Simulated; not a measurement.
# Nd2Zn2Sn2, r2SCAN: a self-consistent calculation at fixed positions

Program: an electronic-structure code (development build), plane waves with its own PAW datasets. The cell is a known structure type with other elements put in, at an estimated volume. It was generated, and needn't be a real material.

## Input

Lengths are in Å, energies in eV and positions fractional. Keys for the starting density, mixing and convergence are left out.

```yaml
crystal:
  lattice:
    - [2.365062, 4.096405, 0.0]
    - [-2.365062, 4.096405, 0.0]
    - [0.0, 0.0, 7.606454]
  atoms:
    - { symbol: Nd, position: [0.0, 0.0, 0.25] }
    - { symbol: Nd, position: [0.0, 0.0, 0.75] }
    - { symbol: Zn, position: [0.3333, 0.3334, 0.0619] }
    - { symbol: Zn, position: [0.6666, 0.6667, 0.5619] }
    - { symbol: Sn, position: [0.3333, 0.3334, 0.4778] }
    - { symbol: Sn, position: [0.6666, 0.6667, 0.9778] }
kpoints:
  mp_grid: { grid: [5, 5, 3], shift: [0.0, 0.0, 0.0] }
magnetization:
  spin_polarized: false
scf:
  occupations: { method: fermi_dirac }
hamiltonian:
  pseudopotentials: { kind: paw }
  xc: r2scan
basis:
  ecutwfc: 500
```

## Result

- Free energy: -33417.0613 eV per cell, -5569.5102 eV per atom (its zero depends on the PAW datasets)
- Energy extrapolated to zero smearing: -33416.6789 eV per cell
- Valence electrons: 80
- k-points at the start of the run: 38 (the crystal's symmetry wasn't imposed)
- Spin: not polarised

Electrons near each atom are the smooth valence density's integral over a sphere (radii in Å: Nd 1.40, Zn 1.40, Sn 1.40). The spheres may overlap, only waves up to 11 Å⁻¹ are summed, and the values aren't ionic charges.

| Atom | Electrons |
|---|---|
| Nd 1 | 11.56 |
| Nd 2 | 11.56 |
| Zn 3 | 11.26 |
| Zn 4 | 11.26 |
| Sn 5 | 12.38 |
| Sn 6 | 12.38 |

Long-wave Fourier components of the smooth valence density, as its integral over the cell times exp(-iG·r), in electrons:

| h k l | d, Å | Re | Im |
|---|---|---|---|
| 0 1 0 | 4.096 | -2.12 | 0.01 |
| 1 0 0 | 4.096 | -2.12 | -0.01 |
| 1 1 0 | 4.096 | -2.10 | 0.00 |
| 0 0 2 | 3.803 | 15.5 | -7.96 |
| 0 1 1 | 3.607 | -8.41 | 1.36 |
| 0 1 -1 | 3.607 | 8.41 | 1.36 |
| 1 0 1 | 3.607 | -8.37 | 1.38 |
| 1 0 -1 | 3.607 | 8.37 | 1.39 |
| 1 1 1 | 3.607 | 8.37 | -1.39 |
| 1 1 -1 | 3.607 | -8.37 | -1.39 |
| 0 1 2 | 2.787 | -24.9 | 3.60 |
| 0 1 -2 | 2.787 | -24.9 | -3.59 |
| 1 0 2 | 2.787 | -24.9 | 3.59 |
| 1 0 -2 | 2.787 | -24.9 | -3.60 |

This state isn't known to be the ground state.
